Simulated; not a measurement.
# Ca4Tl4, a composed functional: a self-consistent calculation at fixed positions

Program: an electronic-structure code (development build), plane waves with its own PAW datasets. The cell is a slab in vacuum. It was generated, and needn't be a real material.

## Input

Lengths are in Å, energies in eV and positions fractional. Keys for the starting density, mixing and convergence are left out.

```yaml
crystal:
  lattice:
    - [3.812636, 0.0, 0.0]
    - [0.056007, -3.767309, 0.0]
    - [0.0, 0.0, 25.470251]
  atoms:
    - { symbol: Ca, position: [0.008152, 0.018688, 0.037032] }
    - { symbol: Ca, position: [0.026809, 0.994148, 0.187284] }
    - { symbol: Ca, position: [0.974715, 0.013773, 0.332683] }
    - { symbol: Ca, position: [0.978775, 0.004749, 0.484392] }
    - { symbol: Tl, position: [0.468149, 0.506812, 0.113686] }
    - { symbol: Tl, position: [0.503547, 0.520504, 0.262334] }
    - { symbol: Tl, position: [0.49523, 0.502955, 0.405844] }
    - { symbol: Tl, position: [0.478194, 0.471805, 0.558289] }
kpoints:
  mp_grid: { grid: [5, 5, 1], shift: [0.5, 0.5, 0.0] }
magnetization:
  spin_polarized: false
scf:
  occupations: { method: fermi_dirac }
  lower_state_search: "off"
hamiltonian:
  pseudopotentials: { kind: paw }
  xc: { exchange: { pbe: 0.67, b88: 0.33 }, correlation: lda }
basis:
  ecutwfc: 420
```

## Result

- Free energy: -53577.3291 eV per cell, -6697.1661 eV per atom (its zero depends on the PAW datasets)
- Energy extrapolated to zero smearing: -53577.2380 eV per cell
- Valence electrons: 92
- k-points at the start of the run: 13
- Spin: not polarised

Electrons near each atom are the smooth valence density's integral over a sphere (radii in Å: Ca 1.40, Tl 1.40). The spheres may overlap, only waves up to 11 Å⁻¹ are summed, and the values aren't ionic charges.

| Atom | Electrons |
|---|---|
| Ca 1 | 8.39 |
| Ca 2 | 8.48 |
| Ca 3 | 8.50 |
| Ca 4 | 8.47 |
| Tl 5 | 11.43 |
| Tl 6 | 11.44 |
| Tl 7 | 11.42 |
| Tl 8 | 11.28 |

Long-wave Fourier components of the smooth valence density, as its integral over the cell times exp(-iG·r), in electrons:

| h k l | d, Å | Re | Im |
|---|---|---|---|
| 0 0 1 | 25.470 | -15.3 | -44.8 |
| 0 0 2 | 12.735 | 9.70 | -8.24 |
| 0 0 3 | 8.490 | -7.77 | -4.49 |
| 0 0 4 | 6.368 | 1.70 | -12.3 |
| 0 0 5 | 5.094 | -1.22 | 1.51 |
| 0 0 6 | 4.245 | -7.01 | -6.45 |
| 1 0 0 | 3.812 | -8.05 | -2.48 |
| 1 0 1 | 3.770 | 7.54 | -0.17 |
| 1 0 -1 | 3.770 | 9.09 | -4.17 |
| 0 1 0 | 3.767 | -7.84 | -1.16 |
| 0 1 1 | 3.727 | 9.47 | 3.19 |
| 0 1 -1 | 3.727 | 6.50 | -0.60 |
| 1 0 2 | 3.652 | -2.22 | 3.32 |
| 1 0 -2 | 3.652 | 6.17 | -4.44 |

This state isn't known to be the ground state.
